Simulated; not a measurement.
# O4Fe2H2, PBEsol: a self-consistent calculation at fixed positions

Program: an electronic-structure code (development build), plane waves with its own PAW datasets. The cell is strained, with displaced atoms. It was generated, and needn't be a real material.

## Input

Lengths are in Å, energies in eV and positions fractional. Keys for the starting density, mixing and convergence are left out.

```yaml
crystal:
  lattice:
    - [3.07462, 0.006319, -0.000732]
    - [1.524487, -6.25141, 0.021227]
    - [0.00092, 0.01337, -3.893037]
  atoms:
    - { symbol: O, position: [0.148591, 0.821589, 0.673578] }
    - { symbol: O, position: [0.919742, 0.131914, 0.20851] }
    - { symbol: O, position: [0.293817, 0.415368, 0.759565] }
    - { symbol: O, position: [0.679452, 0.59591, 0.253883] }
    - { symbol: Fe, position: [0.608506, 0.637936, 0.786867], spin: 4, spin_axis: [0.85662, 0.51539, -0.02392] }
    - { symbol: Fe, position: [0.320062, 0.364829, 0.296158], spin: 4, spin_axis: [-0.76964, -0.28707, 0.5703] }
    - { symbol: H, position: [0.542541, 0.937294, 0.58089] }
    - { symbol: H, position: [0.480651, 0.028424, 0.034424] }
kpoints:
  mp_grid: { grid: [6, 3, 5], shift: [0.0, 0.5, 0.5] }
magnetization:
  noncollinear: true
  spin_orbit: false
scf:
  occupations: { method: fermi_dirac }
hamiltonian:
  pseudopotentials: { kind: paw }
  xc: pbesol
basis:
  ecutwfc: 420
```

## Result

- Free energy: -11164.2669 eV per cell, -1395.5334 eV per atom (its zero depends on the PAW datasets)
- Energy extrapolated to zero smearing: -11164.1997 eV per cell
- Valence electrons: 58
- k-points at the start of the run: 46
- Spin: spinor wavefunctions
- Total spin moment of the cell: about (-0.7, -0.3, 0.3) μB

Electrons near each atom are the smooth valence density's integral over a sphere (radii in Å: O 0.95, Fe 1.40, H 0.66). The spheres may overlap, only waves up to 11 Å⁻¹ are summed, and the values aren't ionic charges. The spin moments are the program's own, under a smooth weight round each atom that overlaps its neighbours', so an atom can show some of a neighbour's spin and they needn't add up to the total.

| Atom | Electrons | Spin moment (x, y, z), μB |
|---|---|---|
| O 1 | 5.59 | 0.50, 0.23, -0.23 |
| O 2 | 5.42 | -0.26, -0.12, 0.12 |
| O 3 | 5.68 | -0.17, -0.08, 0.08 |
| O 4 | 5.64 | 0.03, 0.02, -0.01 |
| Fe 5 | 16.84 | 2.21, 1.02, -1.02 |
| Fe 6 | 15.83 | -2.80, -1.29, 1.29 |
| H 7 | 0.41 | 0.15, 0.07, -0.07 |
| H 8 | 0.38 | -0.09, -0.04, 0.04 |

Long-wave Fourier components of the smooth valence density, as its integral over the cell times exp(-iG·r), in electrons:

| h k l | d, Å | Re | Im |
|---|---|---|---|
| 0 1 0 | 6.254 | -20.5 | 1.57 |
| 0 0 1 | 3.893 | -1.47 | -0.06 |
| 0 1 -1 | 3.315 | 19.7 | 2.56 |
| 0 1 1 | 3.295 | -19.0 | 0.03 |
| 0 2 0 | 3.127 | -1.87 | -1.03 |
| 1 0 0 | 2.989 | -11.0 | -4.68 |
| 1 1 0 | 2.983 | 1.63 | -1.65 |
| 1 -1 0 | 2.479 | 23.9 | 5.84 |
| 1 2 0 | 2.470 | 24.0 | 3.71 |
| 0 2 -1 | 2.446 | -4.65 | -5.85 |
| 0 2 1 | 2.430 | 6.94 | -8.97 |
| 1 0 1 | 2.373 | -4.07 | 1.23 |
| 1 1 -1 | 2.369 | -8.78 | -8.35 |
| 1 0 -1 | 2.368 | 2.45 | 9.35 |

This state isn't known to be the ground state.
